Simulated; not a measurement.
# Bi4Si2Mg2S8, r2SCAN: a self-consistent calculation at fixed positions

Program: an electronic-structure code (development build), plane waves with its own PAW datasets. The cell is a known structure type with other elements put in, at an estimated volume. It was generated, and needn't be a real material.

## Input

Lengths are in Å, energies in eV and positions fractional. Keys for the starting density, mixing and convergence are left out.

```yaml
crystal:
  lattice:
    - [8.204855, 0.0, 0.0]
    - [0.0, 6.995228, 0.0]
    - [0.0, 0.0, 6.703398]
  atoms:
    - { symbol: Bi, position: [0.25258, 0.17753, 0.4935] }
    - { symbol: Bi, position: [0.24742, 0.82247, 0.9935] }
    - { symbol: Bi, position: [0.74742, 0.17753, 0.4935] }
    - { symbol: Bi, position: [0.75258, 0.82247, 0.9935] }
    - { symbol: Si, position: [0.0, 0.3227, 0.0001] }
    - { symbol: Si, position: [0.5, 0.6773, 0.5001] }
    - { symbol: Mg, position: [0.0, 0.6544, 0.5008] }
    - { symbol: Mg, position: [0.5, 0.3456, 0.0008] }
    - { symbol: S, position: [0.2286, 0.1643, 0.121] }
    - { symbol: S, position: [0.2714, 0.8357, 0.621] }
    - { symbol: S, position: [0.7714, 0.1643, 0.121] }
    - { symbol: S, position: [0.7286, 0.8357, 0.621] }
    - { symbol: S, position: [0.0, 0.3083, 0.6574] }
    - { symbol: S, position: [0.5, 0.6917, 0.1574] }
    - { symbol: S, position: [0.0, 0.6368, 0.1078] }
    - { symbol: S, position: [0.5, 0.3632, 0.6078] }
kpoints:
  mp_grid: { grid: [3, 3, 3], shift: [0.0, 0.0, 0.5] }
magnetization:
  spin_polarized: false
scf:
  occupations: { method: fermi_dirac, width: 0.0294 }
  lower_state_search: "off"
hamiltonian:
  pseudopotentials: { kind: paw }
  xc: r2scan
basis:
  ecutwfc: 500
```

## Result

- Free energy: -62017.2950 eV per cell, -3876.0809 eV per atom (its zero depends on the PAW datasets)
- Energy extrapolated to zero smearing: -62017.2728 eV per cell
- Valence electrons: 136
- k-points at the start of the run: 8
- Spin: not polarised

Electrons near each atom are the smooth valence density's integral over a sphere (radii in Å: Bi 1.40, Si 1.40, Mg 1.40, S 1.32). The spheres may overlap, only waves up to 11 Å⁻¹ are summed, and the values aren't ionic charges.

| Atom | Electrons |
|---|---|
| Bi 1 | 12.97 |
| Bi 2 | 12.97 |
| Bi 3 | 12.97 |
| Bi 4 | 12.97 |
| Si 5 | 3.40 |
| Si 6 | 3.40 |
| Mg 7 | 8.72 |
| Mg 8 | 8.72 |
| S 9 | 5.49 |
| S 10 | 5.49 |
| S 11 | 5.49 |
| S 12 | 5.49 |
| S 13 | 5.53 |
| S 14 | 5.53 |
| S 15 | 5.51 |
| S 16 | 5.51 |

Long-wave Fourier components of the smooth valence density, as its integral over the cell times exp(-iG·r), in electrons:

| h k l | d, Å | Re | Im |
|---|---|---|---|
| 0 1 0 | 6.995 | 10.0 | 0.00 |
| 1 1 0 | 5.323 | 0.00 | 6.33 |
| 1 -1 0 | 5.323 | 0.00 | -6.33 |
| 1 0 1 | 5.191 | -7.23 | 0.33 |
| 1 0 -1 | 5.191 | -7.23 | -0.33 |
| 0 1 1 | 4.840 | -1.10 | 21.4 |
| 0 1 -1 | 4.840 | 1.10 | 21.4 |
| 1 1 1 | 4.169 | 5.92 | 0.16 |
| 1 1 -1 | 4.169 | 5.92 | -0.16 |
| 1 -1 1 | 4.169 | 5.92 | 0.16 |
| 1 -1 -1 | 4.169 | 5.92 | -0.16 |
| 2 0 0 | 4.102 | -20.9 | 0.00 |
| 2 1 0 | 3.539 | -39.3 | 0.00 |
| 2 -1 0 | 3.539 | -39.3 | 0.00 |

This state isn't known to be the ground state.
